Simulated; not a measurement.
# F8B4Ni2, PBE: a self-consistent calculation at fixed positions

Program: an electronic-structure code (development build), plane waves with its own PAW datasets. The cell is a slab in vacuum. It was generated, and needn't be a real material.

## Input

Lengths are in Å, energies in eV and positions fractional. Keys for the starting density, mixing and convergence are left out.

```yaml
crystal:
  lattice:
    - [5.667814, 0.0, 0.0]
    - [1.131583, 4.378474, 0.0]
    - [0.0, 0.0, 13.669575]
  atoms:
    - { symbol: F, position: [0.927653, 0.107247, 0.111007] }
    - { symbol: F, position: [0.49884, 0.506452, 0.028443] }
    - { symbol: F, position: [0.383108, 0.054515, 0.132237] }
    - { symbol: F, position: [0.77558, 0.658373, 0.231065] }
    - { symbol: B, position: [0.008859, 0.555893, 0.269078] }
    - { symbol: B, position: [0.118192, 0.157956, 0.060319] }
    - { symbol: B, position: [0.706411, 0.854502, 0.327433] }
    - { symbol: B, position: [0.163673, 0.999131, 0.19521] }
    - { symbol: Ni, position: [0.741878, 0.829408, 0.077735] }
    - { symbol: Ni, position: [0.539502, 0.376672, 0.178972] }
    - { symbol: F, position: [0.130174, 0.187328, 0.282924] }
    - { symbol: F, position: [0.082311, 0.486811, 0.035543] }
    - { symbol: F, position: [0.604369, 0.160231, 0.319368] }
    - { symbol: F, position: [0.23263, 0.665022, 0.225724] }
kpoints:
  mp_grid: { grid: [4, 4, 1], shift: [0.0, 0.0, 0.0] }
magnetization:
  spin_polarized: false
scf:
  occupations: { method: fermi_dirac }
  lower_state_search: "off"
hamiltonian:
  pseudopotentials: { kind: paw }
  xc: pbe
basis:
  ecutwfc: 420
```

## Result

- Free energy: -18749.7611 eV per cell, -1339.2687 eV per atom (its zero depends on the PAW datasets)
- Energy extrapolated to zero smearing: -18749.5934 eV per cell
- Valence electrons: 104
- k-points at the start of the run: 10
- Spin: not polarised

Electrons near each atom are the smooth valence density's integral over a sphere (radii in Å: F 0.96, B 1.15, Ni 1.38). The spheres may overlap, only waves up to 11 Å⁻¹ are summed, and the values aren't ionic charges.

| Atom | Electrons |
|---|---|
| F 1 | 6.91 |
| F 2 | 6.61 |
| F 3 | 6.78 |
| F 4 | 6.91 |
| B 5 | 3.86 |
| B 6 | 4.21 |
| B 7 | 3.73 |
| B 8 | 4.03 |
| Ni 9 | 17.42 |
| Ni 10 | 17.61 |
| F 11 | 6.79 |
| F 12 | 6.73 |
| F 13 | 6.81 |
| F 14 | 6.82 |

Long-wave Fourier components of the smooth valence density, as its integral over the cell times exp(-iG·r), in electrons:

| h k l | d, Å | Re | Im |
|---|---|---|---|
| 0 0 1 | 13.670 | 46.2 | -72.1 |
| 0 0 2 | 6.835 | -14.8 | -41.6 |
| 1 0 0 | 5.487 | -11.5 | 13.5 |
| 1 0 1 | 5.093 | 3.58 | 17.9 |
| 1 0 -1 | 5.093 | -11.8 | -1.64 |
| 0 0 3 | 4.556 | -4.52 | -9.34 |
| 0 1 0 | 4.378 | -4.31 | -2.95 |
| 1 0 2 | 4.279 | 14.0 | 12.6 |
| 1 0 -2 | 4.279 | -2.42 | -2.33 |
| 0 1 1 | 4.170 | -10.1 | 6.70 |
| 0 1 -1 | 4.170 | 1.44 | 3.70 |
| 1 1 0 | 3.936 | -4.61 | 12.9 |
| 1 1 1 | 3.783 | 5.10 | 5.09 |
| 1 1 -1 | 3.783 | -11.9 | 5.43 |

This state isn't known to be the ground state.
